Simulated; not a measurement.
# N7Be4Si4, r2SCAN: a self-consistent calculation at fixed positions

Program: an electronic-structure code (development build), plane waves with its own PAW datasets. The cell is a crystal's, with a point defect. It was generated, and needn't be a real material.

## Input

Lengths are in Å, energies in eV and positions fractional. Keys for the starting density, mixing and convergence are left out.

```yaml
crystal:
  lattice:
    - [4.997071, 0.024092, -0.049871]
    - [0.02782, 5.695348, 0.05356]
    - [-0.046835, 0.04356, 4.773074]
  atoms:
    - { symbol: "N", position: [0.0836, 0.116541, 0.37668] }
    - { symbol: "N", position: [0.923271, 0.855079, 0.880339] }
    - { symbol: "N", position: [0.419698, 0.624105, 0.878368] }
    - { symbol: "N", position: [0.575604, 0.36601, 0.352184] }
    - { symbol: Be, position: [0.081689, 0.626447, 0.006871] }
    - { symbol: Be, position: [0.940921, 0.38397, 0.521999] }
    - { symbol: Be, position: [0.403132, 0.127066, 0.477242] }
    - { symbol: Be, position: [0.591694, 0.882331, 0.993768] }
    - { symbol: "N", position: [0.081594, 0.630131, 0.380959] }
    - { symbol: "N", position: [0.407089, 0.131651, 0.898169] }
    - { symbol: "N", position: [0.576668, 0.898331, 0.360915] }
    - { symbol: Si, position: [0.09447, 0.130396, 0.988686] }
    - { symbol: Si, position: [0.909281, 0.880278, 0.472668] }
    - { symbol: Si, position: [0.437377, 0.608902, 0.495663] }
    - { symbol: Si, position: [0.590997, 0.35891, 0.002144] }
kpoints:
  mp_grid: { grid: [4, 3, 4], shift: [0.0, 0.5, 0.5] }
magnetization:
  spin_polarized: false
scf:
  occupations: { method: fermi_dirac, width: 0.1488 }
  lower_state_search: "off"
hamiltonian:
  pseudopotentials: { kind: paw }
  xc: r2scan
total_charge: 1
basis:
  ecutwfc: 500
```

## Result

- Free energy: -5647.8112 eV per cell, -376.5207 eV per atom (its zero depends on the PAW datasets)
- Energy extrapolated to zero smearing: -5647.8112 eV per cell
- Valence electrons: 58
- k-points at the start of the run: 24
- Spin: not polarised

Electrons near each atom are the smooth valence density's integral over a sphere (radii in Å: N 1.02, Be 1.31, Si 1.40). The spheres may overlap, only waves up to 11 Å⁻¹ are summed, and the values aren't ionic charges.

| Atom | Electrons |
|---|---|
| N 1 | 5.30 |
| N 2 | 5.15 |
| N 3 | 5.14 |
| N 4 | 5.33 |
| Be 5 | 2.97 |
| Be 6 | 2.46 |
| Be 7 | 3.50 |
| Be 8 | 3.29 |
| N 9 | 5.25 |
| N 10 | 5.39 |
| N 11 | 5.24 |
| Si 12 | 4.72 |
| Si 13 | 5.49 |
| Si 14 | 4.92 |
| Si 15 | 5.14 |

Long-wave Fourier components of the smooth valence density, as its integral over the cell times exp(-iG·r), in electrons:

| h k l | d, Å | Re | Im |
|---|---|---|---|
| 0 1 0 | 5.694 | 3.67 | 2.62 |
| 1 0 0 | 4.996 | -3.96 | -2.73 |
| 0 0 1 | 4.772 | -1.85 | -4.70 |
| 1 1 0 | 3.774 | 2.15 | 4.88 |
| 1 -1 0 | 3.737 | 5.59 | -2.51 |
| 0 1 1 | 3.692 | -1.04 | 0.52 |
| 0 1 -1 | 3.624 | 4.02 | -0.65 |
| 1 0 -1 | 3.486 | -4.66 | -0.05 |
| 1 0 1 | 3.417 | -1.53 | -2.27 |
| 1 -1 -1 | 2.982 | 2.61 | -4.55 |
| 1 1 -1 | 2.964 | 1.63 | 0.87 |
| 1 1 1 | 2.956 | -1.08 | 2.00 |
| 1 -1 1 | 2.904 | 2.67 | 0.93 |
| 0 2 0 | 2.847 | -0.36 | -3.56 |

This state isn't known to be the ground state.
